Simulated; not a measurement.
# GaV4Se8, a composed functional: a self-consistent calculation at fixed positions

Program: an electronic-structure code (development build), plane waves with its own PAW datasets. The cell is strained, with displaced atoms. It was generated, and needn't be a real material.

## Input

Lengths are in Å, energies in eV and positions fractional. Keys for the starting density, mixing and convergence are left out.

```yaml
crystal:
  lattice:
    - [-0.184219, 5.198108, 5.166713]
    - [5.293235, 0.038286, 4.944208]
    - [5.402133, 5.084501, -0.070612]
  atoms:
    - { symbol: Ga, position: [0.024368, 0.983389, 0.983885] }
    - { symbol: V, position: [0.574831, 0.617763, 0.602899] }
    - { symbol: V, position: [0.192394, 0.607766, 0.586007] }
    - { symbol: V, position: [0.579932, 0.627873, 0.195551] }
    - { symbol: V, position: [0.61421, 0.176058, 0.593963] }
    - { symbol: Se, position: [0.388715, 0.375572, 0.336296] }
    - { symbol: Se, position: [0.88909, 0.360463, 0.379004] }
    - { symbol: Se, position: [0.391073, 0.327869, 0.90399] }
    - { symbol: Se, position: [0.385475, 0.895902, 0.344973] }
    - { symbol: Se, position: [0.881917, 0.839452, 0.864008] }
    - { symbol: Se, position: [0.396562, 0.853199, 0.898133] }
    - { symbol: Se, position: [0.804377, 0.863636, 0.447212] }
    - { symbol: Se, position: [0.89067, 0.388947, 0.865925] }
kpoints:
  mp_grid: { grid: [3, 3, 3], shift: [0.5, 0.5, 0.0] }
magnetization:
  spin_polarized: false
scf:
  occupations: { method: fermi_dirac }
  lower_state_search: "off"
hamiltonian:
  pseudopotentials: { kind: paw }
  xc:
    exchange: { pbe: { weight: 1.0, kappa: 1.266, mu: 0.2333 } }
    correlation: pbesol
basis:
  ecutwfc: 420
```

## Result

- Free energy: -59403.1922 eV per cell, -4569.4763 eV per atom (its zero depends on the PAW datasets)
- Energy extrapolated to zero smearing: -59403.0048 eV per cell
- Valence electrons: 193
- k-points at the start of the run: 14
- Spin: not polarised

Electrons near each atom are the smooth valence density's integral over a sphere (radii in Å: Ga 1.40, V 1.40, Se 1.40). The spheres may overlap, only waves up to 11 Å⁻¹ are summed, and the values aren't ionic charges.

| Atom | Electrons |
|---|---|
| Ga 1 | 12.09 |
| V 2 | 12.16 |
| V 3 | 11.95 |
| V 4 | 12.37 |
| V 5 | 12.13 |
| Se 6 | 15.12 |
| Se 7 | 15.04 |
| Se 8 | 15.03 |
| Se 9 | 15.30 |
| Se 10 | 15.04 |
| Se 11 | 15.13 |
| Se 12 | 15.05 |
| Se 13 | 15.00 |

Long-wave Fourier components of the smooth valence density, as its integral over the cell times exp(-iG·r), in electrons:

| h k l | d, Å | Re | Im |
|---|---|---|---|
| 1 0 0 | 6.216 | -20.2 | 10.9 |
| 0 0 1 | 6.033 | -10.1 | 9.01 |
| 1 1 1 | 5.938 | -14.6 | -12.8 |
| 0 1 0 | 5.871 | -8.61 | 14.0 |
| 0 1 1 | 5.433 | 11.9 | 1.99 |
| 1 0 1 | 5.120 | 9.47 | 1.51 |
| 1 1 0 | 5.083 | 8.07 | -2.20 |
| 1 0 -1 | 3.819 | 17.5 | -23.1 |
| 1 -1 0 | 3.751 | 9.29 | 4.48 |
| 1 1 2 | 3.702 | 15.1 | -0.22 |
| 2 1 1 | 3.661 | 12.8 | 0.32 |
| 1 2 1 | 3.613 | 12.6 | 1.63 |
| 0 1 -1 | 3.556 | 14.2 | -3.78 |
| 1 -1 -1 | 3.312 | 11.4 | -4.86 |

This state isn't known to be the ground state.
